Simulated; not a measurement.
# Ni2Ti2O6, PBEsol: a self-consistent calculation at fixed positions

Program: an electronic-structure code (development build), plane waves with its own PAW datasets. The cell is disordered. It was generated, and needn't be a real material.

## Input

Lengths are in Å, energies in eV and positions fractional. Keys for the starting density, mixing and convergence are left out.

```yaml
crystal:
  lattice:
    - [4.98742, -0.288722, 0.073203]
    - [0.136773, 5.354577, -0.188742]
    - [0.635065, 0.179482, 3.970719]
  atoms:
    - { symbol: Ni, position: [0.622214, 0.672581, 0.712912] }
    - { symbol: Ni, position: [0.73463, 0.390775, 0.162852] }
    - { symbol: Ti, position: [0.160664, 0.29419, 0.500753] }
    - { symbol: Ti, position: [0.135295, 0.748711, 0.098246] }
    - { symbol: O, position: [0.66278, 0.783724, 0.206472] }
    - { symbol: O, position: [0.379285, 0.377942, 0.953333] }
    - { symbol: O, position: [0.603373, 0.0632, 0.439491] }
    - { symbol: O, position: [0.75565, 0.118817, 0.792871] }
    - { symbol: O, position: [0.412023, 0.073942, 0.834127] }
    - { symbol: O, position: [0.9753, 0.896693, 0.629481] }
kpoints:
  mp_grid: { grid: [4, 4, 5], shift: [0.5, 0.0, 0.0] }
magnetization:
  spin_polarized: false
scf:
  occupations: { method: gaussian, width: 0.0256 }
  lower_state_search: "off"
hamiltonian:
  pseudopotentials: { kind: paw }
  xc: pbesol
basis:
  ecutwfc: 420
```

## Result

- Free energy: -19907.0755 eV per cell, -1990.7076 eV per atom (its zero depends on the PAW datasets)
- Energy extrapolated to zero smearing: -19907.0747 eV per cell
- Valence electrons: 96
- k-points at the start of the run: 40
- Spin: not polarised

Electrons near each atom are the smooth valence density's integral over a sphere (radii in Å: Ni 1.38, Ti 1.40, O 0.95). The spheres may overlap, only waves up to 11 Å⁻¹ are summed, and the values aren't ionic charges.

| Atom | Electrons |
|---|---|
| Ni 1 | 17.69 |
| Ni 2 | 17.73 |
| Ti 3 | 10.63 |
| Ti 4 | 10.64 |
| O 5 | 5.50 |
| O 6 | 5.57 |
| O 7 | 5.47 |
| O 8 | 5.50 |
| O 9 | 5.53 |
| O 10 | 5.53 |

Long-wave Fourier components of the smooth valence density, as the integral over the cell of the density times exp(-iG·r), in electrons:

| h k l | d, Å | Re | Im |
|---|---|---|---|
| 0 1 0 | 5.356 | -7.76 | 1.15 |
| 1 0 0 | 4.921 | -11.4 | 19.2 |
| 0 0 1 | 3.966 | 4.71 | 4.25 |
| 1 -1 0 | 3.690 | 7.30 | -5.20 |
| 1 1 0 | 3.561 | -0.30 | -7.65 |
| 1 0 1 | 3.382 | -1.77 | -7.05 |
| 0 1 1 | 3.218 | -16.4 | 10.9 |
| 0 1 -1 | 3.158 | -0.26 | -6.68 |
| 1 -1 1 | 2.869 | -22.8 | 4.46 |
| 1 0 -1 | 2.860 | -5.58 | 10.1 |
| 1 1 1 | 2.849 | 15.5 | -5.79 |
| 0 2 0 | 2.678 | -13.6 | 5.00 |
| 1 -1 -1 | 2.560 | 0.04 | -32.4 |
| 1 1 -1 | 2.487 | 11.4 | 10.0 |

This state isn't known to be the ground state. Spin polarisation was switched off, and a magnetic state may lie much lower.
